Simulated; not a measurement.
# Cs2Sb2O4, PBEsol: a self-consistent calculation at fixed positions

Program: an electronic-structure code (development build), plane waves with its own PAW datasets. The cell is a crystal's, with a point defect. It was generated, and needn't be a real material.

## Input

Lengths are in Å, energies in eV and positions fractional. Keys for the starting density, mixing and convergence are left out.

```yaml
crystal:
  lattice:
    - [4.151747, 4.96491, -0.077783]
    - [4.22372, -5.024583, -0.022112]
    - [3.104447, 0.005267, -4.806693]
  atoms:
    - { symbol: Cs, position: [0.629018, 0.330462, 0.738235] }
    - { symbol: Cs, position: [0.335104, 0.643031, 0.281553] }
    - { symbol: Sb, position: [0.068022, 0.893922, 0.779642] }
    - { symbol: Sb, position: [0.928226, 0.086462, 0.24461] }
    - { symbol: O, position: [0.794413, 0.895408, 0.717501] }
    - { symbol: O, position: [0.154536, 0.22029, 0.773107] }
    - { symbol: O, position: [0.19793, 0.094488, 0.354495] }
    - { symbol: O, position: [0.87293, 0.757483, 0.20009] }
kpoints:
  mp_grid: { grid: [3, 3, 4], shift: [0.5, 0.0, 0.5] }
magnetization:
  spin_polarized: false
scf:
  occupations: { method: gaussian, width: 0.0139 }
  lower_state_search: "off"
hamiltonian:
  pseudopotentials: { kind: paw }
  xc: pbesol
basis:
  ecutwfc: 420
```

## Result

- Free energy: -26232.0090 eV per cell, -3279.0011 eV per atom (its zero depends on the PAW datasets)
- Energy extrapolated to zero smearing: -26232.0090 eV per cell
- Valence electrons: 72
- k-points at the start of the run: 18
- Spin: not polarised

Electrons near each atom are the smooth valence density's integral over a sphere (radii in Å: Cs 1.40, Sb 1.40, O 0.95). The spheres may overlap, only waves up to 11 Å⁻¹ are summed, and the values aren't ionic charges.

| Atom | Electrons |
|---|---|
| Cs 1 | 6.69 |
| Cs 2 | 6.70 |
| Sb 3 | 13.56 |
| Sb 4 | 13.02 |
| O 5 | 5.66 |
| O 6 | 5.58 |
| O 7 | 5.65 |
| O 8 | 5.61 |

Long-wave Fourier components of the smooth valence density, as the integral over the cell of the density times exp(-iG·r), in electrons:

| h k l | d, Å | Re | Im |
|---|---|---|---|
| 0 1 0 | 5.771 | 23.9 | 1.11 |
| 1 0 0 | 5.673 | 25.4 | -1.19 |
| 1 -1 0 | 4.994 | 26.0 | -2.22 |
| 0 1 1 | 4.922 | 0.52 | 3.96 |
| 1 0 1 | 4.917 | 3.35 | 1.02 |
| 0 0 1 | 4.769 | -0.95 | 1.22 |
| 1 1 1 | 4.094 | -4.92 | 1.45 |
| 1 1 0 | 3.490 | 17.0 | 2.89 |
| 1 -1 1 | 3.469 | 13.6 | -0.28 |
| 1 -1 -1 | 3.429 | -13.6 | -2.21 |
| 0 2 1 | 3.184 | -31.5 | 0.06 |
| 2 0 1 | 3.148 | 28.6 | -0.26 |
| 0 1 -1 | 3.061 | 0.32 | 1.53 |
| 1 0 -1 | 3.033 | 0.47 | 2.98 |

This state isn't known to be the ground state.
